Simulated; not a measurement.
# Na2F2, revPBE: a self-consistent calculation at fixed positions

Program: an electronic-structure code (development build), plane waves with its own PAW datasets. The cell is a known structure type with other elements put in, at an estimated volume, with no exact symmetry. It was generated, and needn't be a real material.

## Input

Lengths are in Å, energies in eV and positions fractional. Keys for the starting density, mixing and convergence are left out.

```yaml
crystal:
  lattice:
    - [-2.23322068, 4.45588351, 2.20805429]
    - [2.25655953, -0.00300141, 2.23739596]
    - [2.2453104, 2.22986325, 0.00824771]
  atoms:
    - { symbol: Na, position: [0.003795, 0.948241, 0.011112] }
    - { symbol: Na, position: [0.494209, 0.469956, 0.032881] }
    - { symbol: F, position: [0.244263, 0.736751, 0.506019] }
    - { symbol: F, position: [0.764983, 0.223981, 0.482115] }
kpoints:
  mp_grid: { grid: [4, 7, 7], shift: [0.5, 0.5, 0.0] }
magnetization:
  spin_polarized: false
scf:
  occupations: { method: fermi_dirac }
  lower_state_search: "off"
hamiltonian:
  pseudopotentials: { kind: paw }
  xc: revpbe
basis:
  ecutwfc: 420
```

## Result

- Free energy: -4601.2919 eV per cell, -1150.3230 eV per atom (its zero depends on the PAW datasets)
- Energy extrapolated to zero smearing: -4601.2919 eV per cell
- Valence electrons: 32
- k-points at the start of the run: 98
- Spin: not polarised

Electrons near each atom are the smooth valence density's integral over a sphere (radii in Å: Na 1.40, F 0.96). The spheres may overlap, only waves up to 11 Å⁻¹ are summed, and the values aren't ionic charges.

| Atom | Electrons |
|---|---|
| Na 1 | 8.70 |
| Na 2 | 8.56 |
| F 3 | 6.77 |
| F 4 | 6.77 |

Long-wave Fourier components of the smooth valence density, as its integral over the cell times exp(-iG·r), in electrons:

| h k l | d, Å | Re | Im |
|---|---|---|---|
| 1 0 0 | 5.135 | 0.88 | -0.49 |
| 0 1 1 | 2.711 | -1.40 | 1.54 |
| 0 1 0 | 2.696 | 0.20 | 0.90 |
| 1 0 1 | 2.690 | 0.17 | 0.49 |
| 1 -1 0 | 2.590 | 2.05 | -1.56 |
| 1 1 1 | 2.586 | 2.27 | 0.22 |
| 0 0 1 | 2.573 | 2.23 | -2.10 |
| 2 0 0 | 2.568 | 2.42 | 0.74 |
| 1 -1 -1 | 2.245 | 20.1 | -2.97 |
| 2 0 1 | 2.230 | 20.4 | -1.63 |
| 1 1 0 | 2.226 | 20.1 | 3.84 |
| 2 -1 0 | 2.057 | -1.71 | -1.10 |
| 2 1 1 | 2.046 | -0.22 | 0.81 |
| 1 0 -1 | 2.042 | -0.98 | -0.98 |

This state isn't known to be the ground state.
